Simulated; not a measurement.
# Cl6Ti2Cs2, a composed functional: a self-consistent calculation at fixed positions

Program: an electronic-structure code (development build), plane waves with its own PAW datasets. The cell is a crystal's, with a point defect. It was generated, and needn't be a real material.

## Input

Lengths are in Å, energies in eV and positions fractional. Keys for the starting density, mixing and convergence are left out.

```yaml
crystal:
  lattice:
    - [3.829257, 6.562723, 0.026408]
    - [-3.647785, 6.45795, -0.112899]
    - [0.115671, -0.041463, 6.358858]
  atoms:
    - { symbol: Cl, position: [0.17096, 0.152088, 0.250103] }
    - { symbol: Cl, position: [0.823439, 0.326721, 0.758551] }
    - { symbol: Cl, position: [0.672186, 0.164461, 0.249393] }
    - { symbol: Ti, position: [0.816469, 0.857961, 0.752688] }
    - { symbol: Cl, position: [0.174792, 0.667681, 0.266762] }
    - { symbol: Cl, position: [0.335114, 0.769382, 0.776884] }
    - { symbol: Ti, position: [0.009968, 0.996205, 0.985448] }
    - { symbol: Cl, position: [0.990071, 0.006813, 0.498262] }
    - { symbol: Cs, position: [0.320499, 0.336738, 0.76583] }
    - { symbol: Cs, position: [0.69609, 0.645667, 0.252733] }
kpoints:
  mp_grid: { grid: [2, 2, 2], shift: [0, 0, 0] }
magnetization:
  spin_polarized: false
scf:
  occupations: { method: fermi_dirac, width: 0.0467 }
hamiltonian:
  pseudopotentials: { kind: paw }
  xc: { preset: r2scan0, exx: 0.254 }
basis:
  ecutwfc: 500
```

## Result

The hybrid ran on the mesh above. Its free energy and density were then corrected to a 3×3×3 mesh, by adding the change that an r2SCAN run showed between the two meshes.

- Free energy: -22887.0267 eV per cell, -2288.7027 eV per atom (its zero depends on the PAW datasets)
- Valence electrons: 84
- k-points at the start of the run: 8
- Spin: not polarised

Electrons near each atom are the smooth valence density's integral over a sphere (radii in Å: Cl 1.28, Ti 1.40, Cs 1.40). The spheres may overlap, only waves up to 11 Å⁻¹ are summed, and the values aren't ionic charges.

| Atom | Electrons |
|---|---|
| Cl 1 | 6.22 |
| Cl 2 | 6.22 |
| Cl 3 | 6.20 |
| Ti 4 | 10.48 |
| Cl 5 | 6.21 |
| Cl 6 | 6.23 |
| Ti 7 | 10.36 |
| Cl 8 | 6.28 |
| Cs 9 | 6.67 |
| Cs 10 | 6.66 |

Long-wave Fourier components of the smooth valence density, as its integral over the cell times exp(-iG·r), in electrons:

| h k l | d, Å | Re | Im |
|---|---|---|---|
| 1 0 0 | 6.560 | 17.9 | 4.00 |
| 1 1 0 | 6.508 | 16.8 | 5.19 |
| 0 1 0 | 6.402 | 16.7 | 3.19 |
| 0 0 1 | 6.355 | 5.70 | 4.71 |
| 1 0 1 | 4.624 | -0.34 | 0.06 |
| 0 1 -1 | 4.600 | 7.06 | -2.02 |
| 1 1 -1 | 4.579 | 9.46 | -1.72 |
| 1 1 1 | 4.516 | -1.17 | -0.05 |
| 1 0 -1 | 4.507 | 6.62 | -2.72 |
| 0 1 1 | 4.426 | 0.50 | 2.36 |
| 2 1 0 | 3.799 | 8.51 | -2.25 |
| 1 -1 0 | 3.736 | 15.7 | 2.60 |
| 1 2 0 | 3.707 | 7.05 | 4.54 |
| 2 0 0 | 3.280 | -9.69 | 2.86 |

This state isn't known to be the ground state.
